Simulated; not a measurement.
# K4HgP2, PBE: a self-consistent calculation at fixed positions

Program: an electronic-structure code (development build), plane waves with its own PAW datasets. The cell is strained, with displaced atoms. It was generated, and needn't be a real material.

## Input

Lengths are in Å, energies in eV and positions fractional. Keys for the starting density, mixing and convergence are left out.

```yaml
crystal:
  lattice:
    - [2.91902, 5.027385, -0.060699]
    - [-2.951921, 5.046381, -0.067603]
    - [0.021914, -3.475378, 9.391735]
  atoms:
    - { symbol: K, position: [0.377177, 0.387964, 0.167187] }
    - { symbol: K, position: [0.612234, 0.60977, 0.837534] }
    - { symbol: Hg, position: [0.963114, 0.006385, 0.997552] }
    - { symbol: P, position: [0.059994, 0.067819, 0.243273] }
    - { symbol: P, position: [0.910484, 0.916046, 0.733467] }
    - { symbol: K, position: [0.203829, 0.193577, 0.614659] }
    - { symbol: K, position: [0.75709, 0.805056, 0.367991] }
kpoints:
  mp_grid: { grid: [4, 4, 2], shift: [0.5, 0.0, 0.5] }
magnetization:
  spin_polarized: false
scf:
  occupations: { method: fermi_dirac, width: 0.0596 }
  lower_state_search: "off"
hamiltonian:
  pseudopotentials: { kind: paw }
  xc: pbe
basis:
  ecutwfc: 420
```

## Result

- Free energy: -21478.4984 eV per cell, -3068.3569 eV per atom (its zero depends on the PAW datasets)
- Energy extrapolated to zero smearing: -21478.4984 eV per cell
- Valence electrons: 66
- k-points at the start of the run: 16
- Spin: not polarised

Electrons near each atom are the smooth valence density's integral over a sphere (radii in Å: K 1.40, Hg 1.40, P 1.39). The spheres may overlap, only waves up to 11 Å⁻¹ are summed, and the values aren't ionic charges.

| Atom | Electrons |
|---|---|
| K 1 | 7.82 |
| K 2 | 7.82 |
| Hg 3 | 18.75 |
| P 4 | 4.45 |
| P 5 | 4.29 |
| K 6 | 7.81 |
| K 7 | 7.82 |

Long-wave Fourier components of the smooth valence density, as its integral over the cell times exp(-iG·r), in electrons:

| h k l | d, Å | Re | Im |
|---|---|---|---|
| 0 0 1 | 9.347 | 15.3 | -0.45 |
| 0 1 0 | 4.992 | 17.4 | -0.39 |
| 1 1 -1 | 4.978 | 15.3 | 3.02 |
| 1 0 0 | 4.968 | 14.9 | 4.39 |
| 0 1 -1 | 4.804 | 9.39 | -0.30 |
| 1 0 -1 | 4.774 | 10.8 | 2.96 |
| 1 1 0 | 4.702 | 10.2 | 2.26 |
| 0 0 2 | 4.673 | 2.70 | -0.35 |
| 1 1 -2 | 4.140 | 5.37 | 1.75 |
| 0 1 1 | 4.088 | 5.58 | -0.35 |
| 1 0 1 | 4.081 | 6.89 | 4.25 |
| 0 1 -2 | 3.795 | 32.1 | -1.33 |
| 1 0 -2 | 3.776 | 32.5 | 4.08 |
| 1 1 1 | 3.701 | 32.0 | 4.38 |

This state isn't known to be the ground state.
